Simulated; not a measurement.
# PbCrO3, a composed functional: a self-consistent calculation at fixed positions

Program: an electronic-structure code (development build), plane waves with its own PAW datasets. The cell is a known structure type with other elements put in, at an estimated volume. It was generated, and needn't be a real material.

## Input

Lengths are in Å, energies in eV and positions fractional. Keys for the starting density, mixing and convergence are left out.

```yaml
crystal:
  lattice:
    - [3.76348389, 0.0, 0.0]
    - [0.0, 3.76348389, 0.0]
    - [0.0, 0.0, 4.60122314]
  atoms:
    - { symbol: Pb, position: [0.0, 0.0, 0.0] }
    - { symbol: Cr, position: [0.5, 0.5, 0.5677], spin: 3.0 }
    - { symbol: O, position: [0.5, 0.5, 0.2087] }
    - { symbol: O, position: [0.5, 0.0, 0.6919] }
    - { symbol: O, position: [0.0, 0.5, 0.6919] }
kpoints:
  mp_grid: { grid: [5, 5, 4], shift: [0, 0, 0] }
magnetization:
  spin_polarized: true
scf:
  occupations: { method: fermi_dirac, width: 0.0173 }
hamiltonian:
  pseudopotentials: { kind: paw }
  xc:
    exchange: pbe
    correlation: pbe
    exx: [{ coeff: 0.269, omega: 0.595 }, { coeff: 0.098 }]
basis:
  ecutwfc: 420
```

## Result

- Free energy: -16987.0509 eV per cell, -3397.4102 eV per atom (its zero depends on the PAW datasets)
- Energy extrapolated to zero smearing: -16987.0509 eV per cell
- Valence electrons: 46
- k-points at the start of the run: 18
- Spin: collinear
- Total spin moment of the cell: about 2.0 μB

Electrons near each atom are the smooth valence density's integral over a sphere (radii in Å: Pb 1.40, Cr 1.40, O 0.95). The spheres may overlap, only waves up to 11 Å⁻¹ are summed, and the values aren't ionic charges. The spin moments are the program's own, from other spheres that don't overlap.

| Atom | Electrons | Spin moment, μB |
|---|---|---|
| Pb 1 | 11.94 | 0.00 |
| Cr 2 | 14.61 | 1.56 |
| O 3 | 5.72 | -0.07 |
| O 4 | 5.75 | -0.01 |
| O 5 | 5.75 | -0.01 |

Long-wave Fourier components of the smooth valence density, as the integral over the cell of the density times exp(-iG·r), in electrons:

| h k l | d, Å | Re | Im |
|---|---|---|---|
| 0 0 1 | 4.601 | -2.53 | 9.44 |
| 0 1 0 | 3.764 | -6.28 | 0.00 |
| 1 0 0 | 3.764 | -6.28 | 0.00 |
| 0 1 1 | 2.913 | 14.4 | 0.52 |
| 0 1 -1 | 2.913 | 14.4 | -0.52 |
| 1 0 1 | 2.913 | 14.4 | 0.52 |
| 1 0 -1 | 2.913 | 14.4 | -0.52 |
| 1 1 0 | 2.661 | 10.7 | 0.00 |
| 1 -1 0 | 2.661 | 10.9 | 0.00 |
| 1 1 1 | 2.304 | 2.05 | -7.21 |
| 1 1 -1 | 2.304 | 2.05 | 7.21 |
| 1 -1 1 | 2.304 | 2.03 | -7.24 |
| 1 -1 -1 | 2.304 | 2.03 | 7.24 |
| 0 0 2 | 2.301 | 1.83 | -12.4 |

This state isn't known to be the ground state. A hybrid can settle in a wrong state on a partly filled d or f shell, so these values are doubtful.
